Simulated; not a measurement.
# Zr4Re8, PBE: a self-consistent calculation at fixed positions

Program: an electronic-structure code (development build), plane waves with its own PAW datasets. The cell is strained, with displaced atoms. It was generated, and needn't be a real material.

## Input

Lengths are in Å, energies in eV and positions fractional. Keys for the starting density, mixing and convergence are left out.

```yaml
crystal:
  lattice:
    - [5.22634, -0.083973, 0.040791]
    - [-2.685893, 4.65602, -0.055972]
    - [0.066625, -0.067098, 8.770648]
  atoms:
    - { symbol: Zr, position: [0.354685, 0.646537, 0.062088] }
    - { symbol: Zr, position: [0.640882, 0.295361, 0.568085] }
    - { symbol: Zr, position: [0.340461, 0.680412, 0.444542] }
    - { symbol: Zr, position: [0.637324, 0.314671, 0.944225] }
    - { symbol: Re, position: [0.834426, 0.628581, 0.255068] }
    - { symbol: Re, position: [0.156904, 0.797767, 0.724839] }
    - { symbol: Re, position: [0.304521, 0.144215, 0.237995] }
    - { symbol: Re, position: [0.183083, 0.354936, 0.744522] }
    - { symbol: Re, position: [0.839518, 0.164031, 0.251761] }
    - { symbol: Re, position: [0.691624, 0.877465, 0.733077] }
    - { symbol: Re, position: [0.999225, 0.951507, 0.997589] }
    - { symbol: Re, position: [0.014056, 0.023295, 0.505959] }
kpoints:
  mp_grid: { grid: [4, 4, 2], shift: [0.0, 0.5, 0.5] }
magnetization:
  spin_polarized: false
scf:
  occupations: { method: fermi_dirac }
  lower_state_search: "off"
hamiltonian:
  pseudopotentials: { kind: paw }
  xc: pbe
basis:
  ecutwfc: 420
```

## Result

- Free energy: -103682.5427 eV per cell, -8640.2119 eV per atom (its zero depends on the PAW datasets)
- Energy extrapolated to zero smearing: -103682.3713 eV per cell
- Valence electrons: 168
- k-points at the start of the run: 16
- Spin: not polarised

Electrons near each atom are the smooth valence density's integral over a sphere (radii in Å: Zr 1.40, Re 1.40). The spheres may overlap, only waves up to 11 Å⁻¹ are summed, and the values aren't ionic charges.

| Atom | Electrons |
|---|---|
| Zr 1 | 10.01 |
| Zr 2 | 10.14 |
| Zr 3 | 10.09 |
| Zr 4 | 10.04 |
| Re 5 | 13.84 |
| Re 6 | 13.98 |
| Re 7 | 13.98 |
| Re 8 | 13.95 |
| Re 9 | 13.89 |
| Re 10 | 14.03 |
| Re 11 | 13.79 |
| Re 12 | 14.02 |

Long-wave Fourier components of the smooth valence density, as its integral over the cell times exp(-iG·r), in electrons:

| h k l | d, Å | Re | Im |
|---|---|---|---|
| 0 0 1 | 8.769 | -3.53 | 0.93 |
| 0 1 0 | 4.612 | 17.2 | -0.45 |
| 1 -1 0 | 4.609 | 13.6 | -0.68 |
| 1 0 0 | 4.485 | 16.6 | -2.33 |
| 0 0 2 | 4.385 | -19.4 | -9.30 |
| 1 -1 1 | 4.115 | -7.06 | -5.85 |
| 0 1 -1 | 4.107 | 5.33 | -0.01 |
| 0 1 1 | 4.057 | -11.3 | 2.10 |
| 1 -1 -1 | 4.045 | 13.6 | -2.69 |
| 1 0 1 | 4.002 | 5.67 | -0.06 |
| 1 0 -1 | 3.984 | -9.33 | 2.20 |
| 1 -1 2 | 3.210 | 3.75 | -3.17 |
| 0 1 -2 | 3.202 | 1.19 | 4.54 |
| 0 1 2 | 3.154 | 3.12 | -0.67 |

This state isn't known to be the ground state.
